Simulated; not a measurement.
# Mo2Ta2N2, a composed functional: a self-consistent calculation at fixed positions

Program: an electronic-structure code (development build), plane waves with its own PAW datasets. The cell is strained, with displaced atoms. It was generated, and needn't be a real material.

## Input

Lengths are in Å, energies in eV and positions fractional. Keys for the starting density, mixing and convergence are left out.

```yaml
crystal:
  lattice:
    - [3.124399, -0.001965, 0.007857]
    - [-0.001965, 3.082877, -0.012795]
    - [0.019891, -0.032393, 7.862557]
  atoms:
    - { symbol: Mo, position: [0.062883, 0.523459, 0.890845], spin: 2.0 }
    - { symbol: Mo, position: [0.587958, 0.919529, 0.149657], spin: 2.0 }
    - { symbol: Ta, position: [0.068614, 0.532564, 0.352064], spin: 0.0 }
    - { symbol: Ta, position: [0.485954, 0.049505, 0.635337], spin: 0.0 }
    - { symbol: "N", position: [0.00344, 0.501438, 0.603055], spin: 0.0 }
    - { symbol: "N", position: [0.519671, 0.979327, 0.392167], spin: 0.0 }
kpoints:
  mp_grid: { grid: [6, 6, 3], shift: [0, 0, 0] }
magnetization:
  spin_polarized: true
scf:
  occupations: { method: fermi_dirac, width: 0.0317 }
hamiltonian:
  pseudopotentials: { kind: paw }
  xc:
    exchange: hjs_pbesol
    correlation: pbesol
    exx: { coeff: 0.251, omega: 0.183 }
basis:
  ecutwfc: 420
```

## Result

- Free energy: -30272.4986 eV per cell, -5045.4164 eV per atom (its zero depends on the PAW datasets)
- Energy extrapolated to zero smearing: -30272.4958 eV per cell
- Valence electrons: 64
- k-points at the start of the run: 56
- Spin: collinear, with every site's spin moment under 0.01 μB

Electrons near each atom are the smooth valence density's integral over a sphere (radii in Å: Mo 1.40, Ta 1.40, N 1.02). The spheres may overlap, only waves up to 11 Å⁻¹ are summed, and the values aren't ionic charges.

| Atom | Electrons |
|---|---|
| Mo 1 | 12.52 |
| Mo 2 | 13.16 |
| Ta 3 | 12.05 |
| Ta 4 | 11.78 |
| N 5 | 5.22 |
| N 6 | 5.44 |

Long-wave Fourier components of the smooth valence density, as its integral over the cell times exp(-iG·r), in electrons:

| h k l | d, Å | Re | Im |
|---|---|---|---|
| 0 0 1 | 7.862 | -4.57 | -2.93 |
| 0 0 2 | 3.931 | -2.72 | 0.02 |
| 1 0 0 | 3.124 | -0.03 | -2.04 |
| 0 1 0 | 3.083 | -1.14 | 4.88 |
| 1 0 1 | 2.909 | 5.75 | 5.91 |
| 1 0 -1 | 2.898 | -1.38 | -2.27 |
| 0 1 -1 | 2.878 | -6.96 | 7.49 |
| 0 1 1 | 2.862 | 3.04 | -1.29 |
| 0 0 3 | 2.621 | 2.45 | 5.08 |
| 1 0 2 | 2.452 | 8.58 | 13.3 |
| 1 0 -2 | 2.440 | -4.22 | -14.6 |
| 0 1 -2 | 2.436 | -1.20 | 13.7 |
| 0 1 2 | 2.416 | -3.03 | -15.0 |
| 1 -1 0 | 2.196 | -20.0 | 5.56 |

This state isn't known to be the ground state.
